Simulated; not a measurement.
# Be8B4, PBEsol: a self-consistent calculation at fixed positions

Program: an electronic-structure code (development build), plane waves with its own PAW datasets. The cell is strained, with displaced atoms. It was generated, and needn't be a real material.

## Input

Lengths are in Å, energies in eV and positions fractional. Keys for the starting density, mixing and convergence are left out.

```yaml
crystal:
  lattice:
    - [-2.346424, 2.261836, 4.632824]
    - [2.253657, -2.365328, 4.638186]
    - [2.353309, 2.366852, -0.049065]
  atoms:
    - { symbol: Be, position: [0.129613, 0.124376, 0.511051] }
    - { symbol: Be, position: [0.127104, 0.633675, 0.985826] }
    - { symbol: Be, position: [0.624176, 0.121055, 0.004309] }
    - { symbol: Be, position: [0.622007, 0.626469, 0.504677] }
    - { symbol: Be, position: [0.375801, 0.36518, 0.490077] }
    - { symbol: Be, position: [0.373, 0.877259, 0.977437] }
    - { symbol: Be, position: [0.886441, 0.362096, 0.997687] }
    - { symbol: Be, position: [0.871617, 0.884955, 0.489191] }
    - { symbol: B, position: [0.003853, 0.001158, 0.006998] }
    - { symbol: B, position: [9.4e-05, 0.497022, 0.501337] }
    - { symbol: B, position: [0.506575, 0.001769, 0.505568] }
    - { symbol: B, position: [0.492333, 0.498916, 0.001721] }
kpoints:
  mp_grid: { grid: [4, 4, 5], shift: [0.0, 0.0, 0.0] }
magnetization:
  spin_polarized: false
scf:
  occupations: { method: tetrahedron }
  lower_state_search: "off"
hamiltonian:
  pseudopotentials: { kind: paw }
  xc: pbesol
basis:
  ecutwfc: 420
```

## Result

- Free energy: -1332.4843 eV per cell, -111.0404 eV per atom (its zero depends on the PAW datasets)
- Valence electrons: 28
- k-points at the start of the run: 42
- Spin: not polarised

Electrons near each atom are the smooth valence density's integral over a sphere (radii in Å: Be 1.31, B 1.15). The spheres may overlap, only waves up to 11 Å⁻¹ are summed, and the values aren't ionic charges.

| Atom | Electrons |
|---|---|
| Be 1 | 2.49 |
| Be 2 | 2.44 |
| Be 3 | 2.48 |
| Be 4 | 2.35 |
| Be 5 | 2.47 |
| Be 6 | 2.45 |
| Be 7 | 2.41 |
| Be 8 | 2.43 |
| B 9 | 3.06 |
| B 10 | 2.96 |
| B 11 | 3.06 |
| B 12 | 2.97 |

Long-wave Fourier components of the smooth valence density, as its integral over the cell times exp(-iG·r), in electrons:

| h k l | d, Å | Re | Im |
|---|---|---|---|
| 0 1 0 | 5.339 | 0.34 | -0.24 |
| 1 0 0 | 5.331 | -0.01 | -0.21 |
| 1 1 0 | 4.634 | 0.02 | 0.13 |
| 0 0 1 | 3.337 | 0.00 | 0.14 |
| 1 -1 0 | 3.262 | 0.01 | 0.23 |
| 0 1 -1 | 2.858 | 0.10 | 0.07 |
| 1 0 -1 | 2.844 | -0.04 | -0.10 |
| 1 0 1 | 2.813 | 0.21 | -0.25 |
| 0 1 1 | 2.802 | -0.07 | 0.09 |
| 1 2 0 | 2.794 | -0.03 | 0.12 |
| 2 1 0 | 2.791 | 0.04 | -0.41 |
| 1 1 -1 | 2.747 | 4.81 | 0.13 |
| 1 1 1 | 2.670 | 4.84 | -0.15 |
| 0 2 0 | 2.670 | 4.48 | 0.00 |

This state isn't known to be the ground state.
